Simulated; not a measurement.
# Mo2Cl6, PBE +U: a self-consistent calculation at fixed positions

Program: an electronic-structure code (development build), plane waves with its own PAW datasets. The cell is strained, with displaced atoms. It was generated, and needn't be a real material.

## Input

Lengths are in Å, energies in eV and positions fractional. Keys for the starting density, mixing and convergence are left out.

```yaml
crystal:
  lattice:
    - [3.031335, 4.763275, -0.110253]
    - [3.032847, -4.764221, 0.060741]
    - [-1.903316, 0.10538, -6.038996]
  atoms:
    - { symbol: Mo, position: [0.152236, 0.851147, 0.97666], spin: 2, spin_axis: [-0.30055, 0.01664, -0.95362] }
    - { symbol: Mo, position: [0.862985, 0.134664, 0.994641], spin: -2, spin_axis: [-0.30055, 0.01664, -0.95362] }
    - { symbol: Cl, position: [0.459422, 0.120381, 0.782876] }
    - { symbol: Cl, position: [0.878137, 0.548667, 0.229365] }
    - { symbol: Cl, position: [0.541652, 0.896214, 0.22307] }
    - { symbol: Cl, position: [0.101104, 0.440146, 0.766424] }
    - { symbol: Cl, position: [0.714629, 0.730589, 0.73151] }
    - { symbol: Cl, position: [0.276614, 0.26507, 0.271995] }
kpoints:
  mp_grid: { grid: [4, 4, 3], shift: [0.5, 0.0, 0.5] }
magnetization:
  noncollinear: true
  spin_orbit: false
scf:
  occupations: { method: methfessel_paxton, width: 0.0161 }
hamiltonian:
  pseudopotentials: { kind: paw }
  xc: pbe
  hubbard:
    sites: [{ species: Mo, l: d, u_eff: 0.63 }]
    projectors: all-electron-ortho-atomic
basis:
  ecutwfc: 420
```

## Result

- Free energy: -16394.1575 eV per cell, -2049.2697 eV per atom (its zero depends on the PAW datasets)
- Energy extrapolated to zero smearing: -16394.1575 eV per cell
- Valence electrons: 70
- k-points at the start of the run: 48
- Spin: spinor wavefunctions
- Total spin moment of the cell: about (0.0, 0.0, 0.0) μB

Electrons near each atom are the smooth valence density's integral over a sphere (radii in Å: Mo 1.40, Cl 1.28). The spheres may overlap, only waves up to 11 Å⁻¹ are summed, and the values aren't ionic charges. The spin moments are the program's own, under a smooth weight round each atom that overlaps its neighbours', so an atom can show some of a neighbour's spin and they needn't add up to the total.

| Atom | Electrons | Spin moment (x, y, z), μB |
|---|---|---|
| Mo 1 | 12.61 | -0.41, 0.02, -1.29 |
| Mo 2 | 12.59 | 0.40, -0.02, 1.27 |
| Cl 3 | 6.29 | -0.01, 0.00, -0.04 |
| Cl 4 | 6.22 | 0.00, 0.00, 0.01 |
| Cl 5 | 6.26 | 0.00, 0.00, 0.00 |
| Cl 6 | 6.31 | 0.00, 0.00, -0.01 |
| Cl 7 | 6.31 | 0.01, 0.00, 0.05 |
| Cl 8 | 6.24 | 0.00, 0.00, 0.00 |

Eigenvalues of the Hubbard occupation matrices (spin and orbital together):

- Mo 1 4d: 0.16 0.20 0.32 0.34 0.36 0.38 0.45 0.74 0.89 0.97
- Mo 2 4d: 0.18 0.20 0.32 0.34 0.36 0.38 0.43 0.72 0.90 0.97

Long-wave Fourier components of the smooth valence density, as the integral over the cell of the density times exp(-iG·r), in electrons:

| h k l | d, Å | Re | Im |
|---|---|---|---|
| 0 0 1 | 6.051 | 25.4 | 2.02 |
| 1 0 0 | 4.975 | 9.07 | -0.12 |
| 0 1 0 | 4.930 | 10.5 | -0.18 |
| 1 -1 0 | 4.761 | -5.58 | 0.10 |
| 0 1 -1 | 4.449 | 14.4 | -0.35 |
| 1 0 -1 | 4.375 | 11.6 | -1.56 |
| 1 -1 1 | 3.808 | -6.91 | -0.17 |
| 1 -1 -1 | 3.679 | -6.17 | 0.47 |
| 1 0 1 | 3.467 | 10.1 | 0.83 |
| 0 1 1 | 3.403 | 10.1 | 1.01 |
| 0 0 2 | 3.026 | -5.03 | 3.01 |
| 1 1 -1 | 2.976 | 17.4 | -1.40 |
| 0 1 -2 | 2.955 | 9.00 | -1.37 |
| 1 0 -2 | 2.903 | 6.54 | -1.89 |

This state isn't known to be the ground state.
